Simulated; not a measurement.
# Zn4As2O10Ge2Pr2, PBE: a self-consistent calculation at fixed positions

Program: an electronic-structure code (development build), plane waves with its own PAW datasets. The cell is a stack of two films. It was generated, and needn't be a real material.

## Input

Lengths are in Å, energies in eV and positions fractional. Keys for the starting density, mixing and convergence are left out.

```yaml
crystal:
  lattice:
    - [5.526791, -0.070019, -0.012169]
    - [1.411724, 7.224029, 0.143805]
    - [-0.017719, 0.184675, 8.598278]
  atoms:
    - { symbol: Zn, position: [0.982159, 0.938879, 0.08476] }
    - { symbol: Zn, position: [0.124257, 0.145345, 0.395005] }
    - { symbol: Zn, position: [0.588367, 0.333056, 0.214081] }
    - { symbol: Zn, position: [0.527998, 0.744046, 0.272495] }
    - { symbol: As, position: [0.300523, 0.491951, 0.567087] }
    - { symbol: As, position: [0.643328, 0.007125, 0.531098] }
    - { symbol: O, position: [0.371421, 0.258912, 0.039923] }
    - { symbol: O, position: [0.750137, 0.816712, 0.445527] }
    - { symbol: O, position: [0.453996, 0.51699, 0.397476] }
    - { symbol: O, position: [0.647858, 0.562519, 0.097442] }
    - { symbol: O, position: [0.072689, 0.39867, 0.526855] }
    - { symbol: O, position: [0.899191, 0.108021, 0.591423] }
    - { symbol: O, position: [0.46466, 0.155674, 0.402074] }
    - { symbol: O, position: [0.645291, 0.931145, 0.083622] }
    - { symbol: O, position: [0.930104, 0.196269, 0.1858] }
    - { symbol: O, position: [0.193874, 0.874236, 0.300275] }
    - { symbol: Ge, position: [0.023322, 0.252994, 0.754659] }
    - { symbol: Ge, position: [0.386744, 0.930784, 0.8638] }
    - { symbol: Pr, position: [0.514093, 0.39962, 0.858119] }
    - { symbol: Pr, position: [0.919998, 0.782508, 0.777385] }
kpoints:
  mp_grid: { grid: [4, 3, 2], shift: [0.0, 0.5, 0.5] }
magnetization:
  spin_polarized: false
scf:
  occupations: { method: fermi_dirac }
  lower_state_search: "off"
hamiltonian:
  pseudopotentials: { kind: paw }
  xc: pbe
basis:
  ecutwfc: 420
```

## Result

- Free energy: -51112.2421 eV per cell, -2555.6121 eV per atom (its zero depends on the PAW datasets)
- Energy extrapolated to zero smearing: -51111.7496 eV per cell
- Valence electrons: 192
- k-points at the start of the run: 12
- Spin: not polarised

Electrons near each atom are the smooth valence density's integral over a sphere (radii in Å: Zn 1.40, As 1.40, O 0.95, Ge 1.40, Pr 1.40). The spheres may overlap, only waves up to 11 Å⁻¹ are summed, and the values aren't ionic charges.

| Atom | Electrons |
|---|---|
| Zn 1 | 11.45 |
| Zn 2 | 11.52 |
| Zn 3 | 11.47 |
| Zn 4 | 11.51 |
| As 5 | 15.78 |
| As 6 | 16.08 |
| O 7 | 5.55 |
| O 8 | 5.79 |
| O 9 | 5.73 |
| O 10 | 5.51 |
| O 11 | 5.87 |
| O 12 | 5.74 |
| O 13 | 5.79 |
| O 14 | 5.47 |
| O 15 | 5.54 |
| O 16 | 5.52 |
| Ge 17 | 12.84 |
| Ge 18 | 12.57 |
| Pr 19 | 10.62 |
| Pr 20 | 10.39 |

Long-wave Fourier components of the smooth valence density, as its integral over the cell times exp(-iG·r), in electrons:

| h k l | d, Å | Re | Im |
|---|---|---|---|
| 0 0 1 | 8.593 | -16.1 | -6.80 |
| 0 1 0 | 7.237 | 21.2 | -16.0 |
| 0 1 1 | 5.652 | 8.00 | 3.51 |
| 1 0 0 | 5.437 | -16.7 | 0.19 |
| 0 1 -1 | 5.425 | -0.09 | 12.9 |
| 1 1 0 | 4.779 | 7.52 | 2.93 |
| 1 0 -1 | 4.620 | -12.5 | -10.7 |
| 1 0 1 | 4.570 | 4.82 | 25.8 |
| 0 0 2 | 4.296 | 0.82 | 2.55 |
| 1 1 1 | 4.207 | 3.03 | -28.4 |
| 1 1 -1 | 4.146 | 22.6 | 3.02 |
| 1 -1 0 | 4.014 | 29.6 | 23.2 |
| 0 1 2 | 3.764 | 0.60 | 4.46 |
| 1 -1 -1 | 3.683 | 12.3 | -22.9 |

This state isn't known to be the ground state.
